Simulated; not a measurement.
# TmCu4P3, revPBE: a self-consistent calculation at fixed positions

Program: an electronic-structure code (development build), plane waves with its own PAW datasets. The cell is a known structure type with other elements put in, at an estimated volume. It was generated, and needn't be a real material.

## Input

Lengths are in Å, energies in eV and positions fractional. Keys for the starting density, mixing and convergence are left out.

```yaml
crystal:
  lattice:
    - [3.97057, 0.0, 0.0]
    - [0.0, 3.97057, 0.0]
    - [0.0, 0.0, 7.279492]
  atoms:
    - { symbol: Tm, position: [0.0, 0.0, 0.5] }
    - { symbol: Cu, position: [0.5, 0.0, 0.17411] }
    - { symbol: Cu, position: [0.0, 0.5, 0.17411] }
    - { symbol: Cu, position: [0.5, 0.0, 0.82589] }
    - { symbol: Cu, position: [0.0, 0.5, 0.82589] }
    - { symbol: P, position: [0.0, 0.0, 0.0] }
    - { symbol: P, position: [0.5, 0.5, 0.3508] }
    - { symbol: P, position: [0.5, 0.5, 0.6492] }
kpoints:
  mp_grid: { grid: [5, 5, 3], shift: [0.0, 0.0, 0.5] }
magnetization:
  spin_polarized: false
scf:
  occupations: { method: fermi_dirac }
  lower_state_search: "off"
hamiltonian:
  pseudopotentials: { kind: paw }
  xc: revpbe
basis:
  ecutwfc: 420
```

## Result

- Free energy: -41712.7823 eV per cell, -5214.0978 eV per atom (its zero depends on the PAW datasets)
- Energy extrapolated to zero smearing: -41712.6125 eV per cell
- Valence electrons: 114
- k-points at the start of the run: 12
- Spin: not polarised

Electrons near each atom are the smooth valence density's integral over a sphere (radii in Å: Tm 1.40, Cu 1.40, P 1.39). The spheres may overlap, only waves up to 11 Å⁻¹ are summed, and the values aren't ionic charges.

| Atom | Electrons |
|---|---|
| Tm 1 | 20.97 |
| Cu 2 | 18.89 |
| Cu 3 | 18.89 |
| Cu 4 | 18.89 |
| Cu 5 | 18.89 |
| P 6 | 5.01 |
| P 7 | 4.92 |
| P 8 | 4.92 |

Long-wave Fourier components of the smooth valence density, as its integral over the cell times exp(-iG·r), in electrons:

| h k l | d, Å | Re | Im |
|---|---|---|---|
| 0 0 1 | 7.279 | 11.1 | 0.00 |
| 0 1 0 | 3.971 | 15.3 | 0.00 |
| 1 0 0 | 3.971 | 15.3 | 0.00 |
| 0 0 2 | 3.640 | -17.9 | 0.00 |
| 0 1 1 | 3.486 | -12.0 | 0.00 |
| 0 1 -1 | 3.486 | -12.0 | 0.00 |
| 1 0 1 | 3.486 | -12.0 | 0.00 |
| 1 0 -1 | 3.486 | -12.0 | 0.00 |
| 1 1 0 | 2.808 | -36.7 | 0.00 |
| 1 -1 0 | 2.808 | -36.7 | 0.00 |
| 0 1 2 | 2.683 | 16.9 | 0.00 |
| 0 1 -2 | 2.683 | 16.9 | 0.00 |
| 1 0 2 | 2.683 | 16.9 | 0.00 |
| 1 0 -2 | 2.683 | 16.9 | 0.00 |

This state isn't known to be the ground state.
